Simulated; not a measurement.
# Pb2, a composed functional: a self-consistent calculation at fixed positions

Program: an electronic-structure code (development build), plane waves with its own PAW datasets. The system is an isolated atom, molecule or cluster in a periodic box.

## Input

Lengths are in Å, energies in eV and positions fractional. Keys for the starting density, mixing and convergence are left out.

```yaml
crystal:
  lattice:
    - [10.446175, 0.0, 0.0]
    - [0.0, 10.446175, 0.0]
    - [0.0, 0.0, 10.446175]
  atoms:
    - { symbol: Pb, position: [0.5, 0.5, 0.361303092], spin: 1.0 }
    - { symbol: Pb, position: [0.5, 0.5, 0.638696908], spin: 1.0 }
kpoints:
  mp_grid: { grid: [1, 1, 1], shift: [0, 0, 0] }
magnetization:
  spin_polarized: true
scf:
  occupations: { method: fermi_dirac }
hamiltonian:
  pseudopotentials: { kind: paw }
  xc: { preset: r2scan0, exx: 0.394 }
basis:
  ecutwfc: 500
```

## Result

- Free energy: -23830.4312 eV per cell, -11915.2156 eV per atom (its zero depends on the PAW datasets)
- Energy extrapolated to zero smearing: -23830.4312 eV per cell
- Valence electrons: 28
- k-points at the start of the run: 1
- Spin: collinear
- Total spin moment of the cell: about 2.0 μB

Electrons near each atom are the smooth valence density's integral over a sphere (radii in Å: Pb 1.40). The spheres may overlap, only waves up to 11 Å⁻¹ are summed, and the values aren't ionic charges. The spin moments are the program's own, from other spheres that don't overlap.

| Atom | Electrons | Spin moment, μB |
|---|---|---|
| Pb 1 | 11.92 | 0.23 |
| Pb 2 | 11.92 | 0.23 |

Long-wave Fourier components of the smooth valence density, as its integral over the cell times exp(-iG·r), in electrons:

| h k l | d, Å | Re | Im |
|---|---|---|---|
| 0 0 1 | 10.446 | -16.8 | 0.00 |
| 0 1 0 | 10.446 | -26.3 | 0.00 |
| 1 0 0 | 10.446 | -26.3 | 0.00 |
| 0 1 1 | 7.387 | 15.8 | 0.00 |
| 0 1 -1 | 7.387 | 15.8 | 0.00 |
| 1 0 1 | 7.387 | 15.8 | 0.00 |
| 1 0 -1 | 7.387 | 15.8 | 0.00 |
| 1 1 0 | 7.387 | 24.8 | 0.00 |
| 1 -1 0 | 7.387 | 24.8 | 0.00 |
| 1 1 1 | 6.031 | -15.0 | 0.00 |
| 1 1 -1 | 6.031 | -15.0 | 0.00 |
| 1 -1 1 | 6.031 | -15.0 | 0.00 |
| 1 -1 -1 | 6.031 | -15.0 | 0.00 |
| 0 0 2 | 5.223 | -3.58 | 0.00 |

This state isn't known to be the ground state.
